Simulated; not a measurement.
# Na8Ge8Al8, PBEsol: a self-consistent calculation at fixed positions

Program: an electronic-structure code (development build), plane waves with its own PAW datasets. The cell is a slab in vacuum. It was generated, and needn't be a real material.

## Input

Lengths are in Å, energies in eV and positions fractional. Keys for the starting density, mixing and convergence are left out.

```yaml
crystal:
  lattice:
    - [8.357795, 0.0, 0.0]
    - [-0.026273, -4.051726, 0.0]
    - [0.0, 0.0, 21.837752]
  atoms:
    - { symbol: Na, position: [0.47539, 0.23814, 0.084997] }
    - { symbol: Na, position: [0.248365, 0.201352, 0.245943] }
    - { symbol: Na, position: [0.024723, 0.238494, 0.406723] }
    - { symbol: Na, position: [0.778015, 0.235882, 0.562304] }
    - { symbol: Na, position: [0.200632, 0.752511, 0.120928] }
    - { symbol: Na, position: [0.955574, 0.729312, 0.282313] }
    - { symbol: Na, position: [0.712454, 0.689035, 0.442374] }
    - { symbol: Na, position: [0.479588, 0.705113, 0.611404] }
    - { symbol: Ge, position: [0.179387, 0.258952, 0.014993] }
    - { symbol: Ge, position: [0.952026, 0.23121, 0.177513] }
    - { symbol: Ge, position: [0.714964, 0.255577, 0.339761] }
    - { symbol: Ge, position: [0.481524, 0.262273, 0.504713] }
    - { symbol: Ge, position: [0.741312, 0.726308, 0.027994] }
    - { symbol: Ge, position: [0.503614, 0.745577, 0.187715] }
    - { symbol: Ge, position: [0.264917, 0.705305, 0.354929] }
    - { symbol: Ge, position: [0.041444, 0.740714, 0.509] }
    - { symbol: Al, position: [0.908036, 0.245998, 0.061307] }
    - { symbol: Al, position: [0.664661, 0.212274, 0.221241] }
    - { symbol: Al, position: [0.427934, 0.250361, 0.382593] }
    - { symbol: Al, position: [0.191819, 0.245456, 0.550848] }
    - { symbol: Al, position: [0.788647, 0.730939, 0.137867] }
    - { symbol: Al, position: [0.553619, 0.74276, 0.30113] }
    - { symbol: Al, position: [0.311687, 0.721036, 0.463681] }
    - { symbol: Al, position: [0.078307, 0.721094, 0.629769] }
kpoints:
  mp_grid: { grid: [2, 5, 1], shift: [0.0, 0.0, 0.0] }
magnetization:
  spin_polarized: false
scf:
  occupations: { method: cold, width: 0.2962 }
  lower_state_search: "off"
hamiltonian:
  pseudopotentials: { kind: paw }
  xc: pbesol
basis:
  ecutwfc: 420
```

## Result

- Free energy: -50029.5511 eV per cell, -2084.5646 eV per atom (its zero depends on the PAW datasets)
- Energy extrapolated to zero smearing: -50029.5324 eV per cell
- Valence electrons: 208
- k-points at the start of the run: 6
- Spin: not polarised

Electrons near each atom are the smooth valence density's integral over a sphere (radii in Å: Na 1.40, Ge 1.40, Al 1.40). The spheres may overlap, only waves up to 11 Å⁻¹ are summed, and the values aren't ionic charges.

| Atom | Electrons |
|---|---|
| Na 1 | 8.30 |
| Na 2 | 8.32 |
| Na 3 | 8.34 |
| Na 4 | 8.30 |
| Na 5 | 8.35 |
| Na 6 | 8.34 |
| Na 7 | 8.33 |
| Na 8 | 8.22 |
| Ge 9 | 12.60 |
| Ge 10 | 13.07 |
| Ge 11 | 13.10 |
| Ge 12 | 13.05 |
| Ge 13 | 12.87 |
| Ge 14 | 13.15 |
| Ge 15 | 13.19 |
| Ge 16 | 13.12 |
| Al 17 | 2.22 |
| Al 18 | 2.25 |
| Al 19 | 2.24 |
| Al 20 | 2.12 |
| Al 21 | 2.28 |
| Al 22 | 2.24 |
| Al 23 | 2.28 |
| Al 24 | 1.79 |

Long-wave Fourier components of the smooth valence density, as its integral over the cell times exp(-iG·r), in electrons:

| h k l | d, Å | Re | Im |
|---|---|---|---|
| 0 0 1 | 21.838 | -28.5 | -86.3 |
| 0 0 2 | 10.919 | 32.9 | -22.7 |
| 1 0 0 | 8.358 | 0.98 | -1.25 |
| 1 0 1 | 7.806 | 2.33 | -7.73 |
| 1 0 -1 | 7.806 | 5.43 | 1.00 |
| 0 0 3 | 7.279 | -5.32 | -6.00 |
| 1 0 2 | 6.637 | -0.09 | 9.97 |
| 1 0 -2 | 6.637 | 2.03 | -5.67 |
| 1 0 3 | 5.489 | 0.07 | -0.73 |
| 1 0 -3 | 5.489 | 3.39 | 1.70 |
| 0 0 4 | 5.459 | 10.9 | -19.0 |
| 1 0 4 | 4.571 | 14.0 | 4.78 |
| 1 0 -4 | 4.571 | 6.78 | -2.17 |
| 0 0 5 | 4.368 | 13.6 | 9.37 |

This state isn't known to be the ground state.
